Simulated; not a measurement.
# PrSb, r2SCAN: a self-consistent calculation at fixed positions

Program: an electronic-structure code (development build), plane waves with its own PAW datasets. The cell is a known structure type with other elements put in, at an estimated volume. It was generated, and needn't be a real material.

## Input

Lengths are in Å, energies in eV and positions fractional. Keys for the starting density, mixing and convergence are left out.

```yaml
crystal:
  lattice:
    - [0.0, 3.143835, 3.143835]
    - [3.143835, 0.0, 3.143835]
    - [3.143835, 3.143835, 0.0]
  atoms:
    - { symbol: Pr, position: [0.0, 0.0, 0.0] }
    - { symbol: Sb, position: [0.5, 0.5, 0.5] }
kpoints:
  mp_grid: { grid: [5, 5, 5], shift: [0.0, 0.0, 0.0] }
magnetization:
  spin_polarized: false
scf:
  occupations: { method: fermi_dirac }
  lower_state_search: standard
hamiltonian:
  pseudopotentials: { kind: paw }
  xc: r2scan
basis:
  ecutwfc: 500
```

## Result

- Free energy: -13449.1640 eV per cell, -6724.5820 eV per atom (its zero depends on the PAW datasets)
- Energy extrapolated to zero smearing: -13448.9933 eV per cell
- Valence electrons: 28
- k-points at the start of the run: 63 (the crystal's symmetry wasn't imposed)
- Spin: not polarised

Electrons near each atom are the smooth valence density's integral over a sphere (radii in Å: Pr 1.40, Sb 1.40). The spheres may overlap, only waves up to 11 Å⁻¹ are summed, and the values aren't ionic charges.

| Atom | Electrons |
|---|---|
| Pr 1 | 10.38 |
| Sb 2 | 13.34 |

Long-wave Fourier components of the smooth valence density, as its integral over the cell times exp(-iG·r), in electrons:

| h k l | d, Å | Re | Im |
|---|---|---|---|
| 0 1 0 | 3.630 | -3.31 | 0.00 |
| 1 0 0 | 3.630 | -3.32 | 0.00 |
| 1 1 1 | 3.630 | -3.32 | 0.00 |
| 0 0 1 | 3.630 | -3.32 | 0.00 |
| 0 1 1 | 3.144 | 15.2 | 0.00 |
| 1 0 1 | 3.144 | 15.2 | 0.00 |
| 1 1 0 | 3.144 | 15.2 | 0.00 |
| 1 2 1 | 2.223 | 9.80 | 0.00 |
| 2 1 1 | 2.223 | 9.80 | 0.00 |
| 0 1 -1 | 2.223 | 9.80 | 0.00 |
| 1 0 -1 | 2.223 | 9.80 | 0.00 |
| 1 1 2 | 2.223 | 9.80 | 0.00 |
| 1 -1 0 | 2.223 | 9.80 | 0.00 |
| 1 2 2 | 1.896 | -3.33 | 0.00 |

This state isn't known to be the ground state.
